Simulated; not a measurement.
# CH4, CAM-B3LYP: a self-consistent calculation at fixed positions

Program: an electronic-structure code (development build), plane waves with its own PAW datasets. The system is an isolated atom, molecule or cluster in a periodic box.

## Input

Lengths are in Å, energies in eV and positions fractional. Keys for the starting density, mixing and convergence are left out.

```yaml
crystal:
  lattice:
    - [12.968029, 0.0, 0.0]
    - [0.0, 12.904416, 0.0]
    - [0.0, 0.0, 12.904199]
  atoms:
    - { symbol: C, position: [0.495665487, 0.517668584, 0.499953323] }
    - { symbol: H, position: [0.437695292, 0.501629828, 0.560139645] }
    - { symbol: H, position: [0.562304708, 0.548295343, 0.526716176] }
    - { symbol: H, position: [0.525112181, 0.439852933, 0.469705113] }
    - { symbol: H, position: [0.460401596, 0.560147067, 0.439860355] }
kpoints:
  mp_grid: { grid: [1, 1, 1], shift: [0, 0, 0] }
magnetization:
  spin_polarized: false
scf:
  occupations: { method: gaussian, width: 0.0204 }
hamiltonian:
  pseudopotentials: { kind: paw }
  xc: cam_b3lyp
basis:
  ecutwfc: 420
```

## Result

- Free energy: -316.5725 eV per cell, -63.3145 eV per atom (its zero depends on the PAW datasets)
- Valence electrons: 8
- k-points at the start of the run: 1
- Spin: not polarised

Electrons near each atom are the smooth valence density's integral over a sphere (radii in Å: C 1.06, H 0.66). The spheres may overlap, only waves up to 11 Å⁻¹ are summed, and the values aren't ionic charges.

| Atom | Electrons |
|---|---|
| C 1 | 4.66 |
| H 2 | 0.86 |
| H 3 | 0.98 |
| H 4 | 0.81 |
| H 5 | 0.92 |

Long-wave Fourier components of the smooth valence density, as its integral over the cell times exp(-iG·r), in electrons:

| h k l | d, Å | Re | Im |
|---|---|---|---|
| 1 0 0 | 12.968 | -7.61 | -0.20 |
| 0 1 0 | 12.904 | -7.59 | 0.73 |
| 0 0 1 | 12.904 | -7.62 | -0.02 |
| 1 1 0 | 9.147 | 7.26 | -0.49 |
| 1 -1 0 | 9.147 | 7.18 | 0.89 |
| 1 0 1 | 9.147 | 7.28 | 0.20 |
| 1 0 -1 | 9.147 | 7.24 | 0.12 |
| 0 1 1 | 9.125 | 7.24 | -0.69 |
| 0 1 -1 | 9.125 | 7.23 | -0.69 |
| 1 1 1 | 7.463 | -6.95 | 0.42 |
| 1 1 -1 | 7.463 | -6.90 | 0.55 |
| 1 -1 1 | 7.463 | -6.87 | -0.78 |
| 1 -1 -1 | 7.463 | -6.84 | -0.84 |
| 2 0 0 | 6.484 | 6.56 | 0.35 |

This state isn't known to be the ground state.
